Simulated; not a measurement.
# Ge3Hg3Ag3, a composed functional: a self-consistent calculation at fixed positions

Program: an electronic-structure code (development build), plane waves with its own PAW datasets. The cell is a known structure type with other elements put in, at an estimated volume. It was generated, and needn't be a real material.

## Input

Lengths are in Å, energies in eV and positions fractional. Keys for the starting density, mixing and convergence are left out.

```yaml
crystal:
  lattice:
    - [7.20117, 0.0, 0.0]
    - [-3.600585, 6.236398, 0.0]
    - [0.0, 0.0, 4.226005]
  atoms:
    - { symbol: Ge, position: [0.0, 0.0, 0.0] }
    - { symbol: Hg, position: [0.58159, 0.0, 0.0] }
    - { symbol: Hg, position: [0.41841, 0.41841, 0.0] }
    - { symbol: Hg, position: [0.0, 0.58159, 0.0] }
    - { symbol: Ge, position: [0.3333, 0.6667, 0.5] }
    - { symbol: Ge, position: [0.6667, 0.3333, 0.5] }
    - { symbol: Ag, position: [0.25011, 0.0, 0.5] }
    - { symbol: Ag, position: [0.74989, 0.74989, 0.5] }
    - { symbol: Ag, position: [0.0, 0.25011, 0.5] }
kpoints:
  mp_grid: { grid: [2, 2, 3], shift: [0, 0, 0] }
magnetization:
  spin_polarized: false
scf:
  occupations: { method: fermi_dirac }
hamiltonian:
  pseudopotentials: { kind: paw }
  xc:
    exchange: pbe
    correlation: pbe
    exx: [{ coeff: 0.228, omega: 0.576 }, { coeff: 0.038 }]
basis:
  ecutwfc: 420
```

## Result

The hybrid ran on the mesh above. Its free energy and density were then corrected to a 3×3×4 mesh, by adding the change that a PBE run showed between the two meshes.

- Free energy: -77112.4219 eV per cell, -8568.0469 eV per atom (its zero depends on the PAW datasets)
- Valence electrons: 159
- k-points at the start of the run: 6
- Spin: not polarised

Electrons near each atom are the smooth valence density's integral over a sphere (radii in Å: Ge 1.40, Hg 1.40, Ag 1.40). The spheres may overlap, only waves up to 11 Å⁻¹ are summed, and the values aren't ionic charges.

| Atom | Electrons |
|---|---|
| Ge 1 | 12.74 |
| Hg 2 | 18.55 |
| Hg 3 | 18.55 |
| Hg 4 | 18.55 |
| Ge 5 | 12.71 |
| Ge 6 | 12.71 |
| Ag 7 | 18.01 |
| Ag 8 | 18.00 |
| Ag 9 | 18.01 |

Long-wave Fourier components of the smooth valence density, as its integral over the cell times exp(-iG·r), in electrons:

| h k l | d, Å | Re | Im |
|---|---|---|---|
| 0 1 0 | 6.236 | 3.91 | 0.00 |
| 1 0 0 | 6.236 | 3.91 | 0.00 |
| 1 -1 0 | 6.236 | 3.89 | 0.00 |
| 0 0 1 | 4.226 | -10.4 | 0.00 |
| 1 1 0 | 3.601 | 0.01 | -2.15 |
| 1 -2 0 | 3.601 | 0.01 | -2.15 |
| 2 -1 0 | 3.601 | 0.01 | 2.15 |
| 0 1 1 | 3.498 | -3.50 | 0.00 |
| 0 1 -1 | 3.498 | -3.50 | 0.00 |
| 1 0 1 | 3.498 | -3.50 | 0.00 |
| 1 0 -1 | 3.498 | -3.50 | 0.00 |
| 1 -1 1 | 3.498 | -3.49 | 0.00 |
| 1 -1 -1 | 3.498 | -3.49 | 0.00 |
| 0 2 0 | 3.118 | 13.3 | 0.00 |

This state isn't known to be the ground state.
